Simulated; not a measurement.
# Ru3S3, r2SCAN with spin-orbit coupling: a self-consistent calculation at fixed positions

Program: an electronic-structure code (development build), plane waves with its own PAW datasets. The cell is a known structure type with other elements put in, at an estimated volume. It was generated, and needn't be a real material.

## Input

Lengths are in Å, energies in eV and positions fractional. Keys for the starting density, mixing and convergence are left out.

```yaml
crystal:
  lattice:
    - [3.739817, 0.0, 0.0]
    - [-1.869908, 3.23878, 0.0]
    - [0.0, 0.0, 8.576406]
  atoms:
    - { symbol: Ru, position: [0.3333, 0.0, 0.3333] }
    - { symbol: Ru, position: [0.0, 0.3333, 0.66663] }
    - { symbol: Ru, position: [0.6667, 0.6667, 0.99997] }
    - { symbol: S, position: [0.21, 0.0, 0.8333] }
    - { symbol: S, position: [0.0, 0.21, 0.16663] }
    - { symbol: S, position: [0.79, 0.79, 0.49997] }
kpoints:
  mp_grid: { grid: [6, 6, 2], shift: [0.0, 0.0, 0.5] }
magnetization:
  noncollinear: true
  spin_orbit: true
scf:
  occupations: { method: cold, width: 0.0571 }
hamiltonian:
  pseudopotentials: { kind: paw_fr }
  xc: r2scan
basis:
  ecutwfc: 500
```

## Result

- Free energy: -20366.8140 eV per cell, -3394.4690 eV per atom (its zero depends on the PAW datasets)
- Energy extrapolated to zero smearing: -20366.8137 eV per cell
- Valence electrons: 66
- k-points at the start of the run: 10
- Spin: spinor wavefunctions, with every site's spin moment under 0.01 μB

Electrons near each atom are the smooth valence density's integral over a sphere (radii in Å: Ru 1.40, S 1.32). The spheres may overlap, only waves up to 11 Å⁻¹ are summed, and the values aren't ionic charges.

| Atom | Electrons |
|---|---|
| Ru 1 | 15.06 |
| Ru 2 | 15.06 |
| Ru 3 | 15.06 |
| S 4 | 5.57 |
| S 5 | 5.57 |
| S 6 | 5.57 |

Long-wave Fourier components of the smooth valence density, as its integral over the cell times exp(-iG·r), in electrons:

| h k l | d, Å | Re | Im |
|---|---|---|---|
| 0 1 0 | 3.239 | 4.54 | 0.00 |
| 1 0 0 | 3.239 | 4.54 | 0.00 |
| 1 -1 0 | 3.239 | 4.54 | 0.00 |
| 0 1 1 | 3.030 | -1.20 | -2.08 |
| 0 1 -1 | 3.030 | -11.4 | 19.8 |
| 1 0 1 | 3.030 | -11.4 | 19.8 |
| 1 0 -1 | 3.030 | -1.20 | -2.08 |
| 1 -1 1 | 3.030 | 2.41 | 0.00 |
| 1 -1 -1 | 3.030 | 22.9 | 0.00 |
| 0 0 3 | 2.859 | 20.6 | 0.01 |
| 0 1 2 | 2.584 | -14.7 | 25.5 |
| 0 1 -2 | 2.584 | 0.95 | 1.65 |
| 1 0 2 | 2.584 | 0.95 | 1.65 |
| 1 0 -2 | 2.584 | -14.7 | 25.5 |

A later search on this cell and these settings reached a lower state, so the state above isn't the ground state.
